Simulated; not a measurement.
# H2P2Se2, a composed functional: a self-consistent calculation at fixed positions

Program: an electronic-structure code (development build), plane waves with its own PAW datasets. The cell is a known structure type with other elements put in, then strained and with its atoms displaced. It was generated, and needn't be a real material.

## Input

Lengths are in Å, energies in eV and positions fractional. Keys for the starting density, mixing and convergence are left out.

```yaml
crystal:
  lattice:
    - [0.046615, -0.013292, 4.517457]
    - [3.33425, -0.010356, 0.033918]
    - [1.625924, 5.884037, -2.25848]
  atoms:
    - { symbol: H, position: [0.659211, 0.906152, 0.258831] }
    - { symbol: H, position: [0.320147, 0.081131, 0.720457] }
    - { symbol: P, position: [0.292126, 0.482333, 0.99798] }
    - { symbol: P, position: [0.706922, 0.501114, 0.011506] }
    - { symbol: Se, position: [0.231785, 0.765265, 0.426978] }
    - { symbol: Se, position: [0.770312, 0.195463, 0.566531] }
kpoints:
  mp_grid: { grid: [3, 4, 2], shift: [0, 0, 0] }
magnetization:
  spin_polarized: false
scf:
  occupations: { method: fermi_dirac, width: 0.0566 }
hamiltonian:
  pseudopotentials: { kind: paw }
  xc:
    exchange: pbe
    correlation: pbe
    exx: { coeff: 0.368, omega: 0.265 }
basis:
  ecutwfc: 420
```

## Result

The hybrid ran on the mesh above. Its free energy and density were then corrected to a 4×6×3 mesh, by adding the change that a PBE run showed between the two meshes.

- Free energy: -12478.7433 eV per cell, -2079.7906 eV per atom (its zero depends on the PAW datasets)
- Valence electrons: 44
- k-points at the start of the run: 14
- Spin: not polarised

Electrons near each atom are the smooth valence density's integral over a sphere (radii in Å: H 0.66, P 1.39, Se 1.40). The spheres may overlap, only waves up to 11 Å⁻¹ are summed, and the values aren't ionic charges.

| Atom | Electrons |
|---|---|
| H 1 | 0.42 |
| H 2 | 0.43 |
| P 3 | 4.75 |
| P 4 | 4.76 |
| Se 5 | 14.69 |
| Se 6 | 14.70 |

Long-wave Fourier components of the smooth valence density, as its integral over the cell times exp(-iG·r), in electrons:

| h k l | d, Å | Re | Im |
|---|---|---|---|
| 0 0 1 | 5.882 | -18.3 | -0.75 |
| 1 0 -1 | 4.225 | 4.96 | -0.28 |
| 1 0 0 | 4.209 | 0.77 | -0.07 |
| 0 1 0 | 3.212 | 1.87 | 0.42 |
| 0 1 1 | 3.202 | 1.37 | 0.67 |
| 1 0 -2 | 2.970 | -15.2 | 0.56 |
| 1 0 1 | 2.953 | -11.1 | 0.00 |
| 0 0 2 | 2.941 | 15.8 | 0.21 |
| 1 1 0 | 2.709 | 19.7 | 2.27 |
| 1 -1 -1 | 2.656 | 19.6 | -2.95 |
| 0 1 -1 | 2.548 | -14.5 | -1.38 |
| 0 1 2 | 2.532 | -14.6 | -2.04 |
| 1 1 -1 | 2.468 | -15.8 | -1.51 |
| 1 1 1 | 2.453 | -16.5 | -2.30 |

This state isn't known to be the ground state.
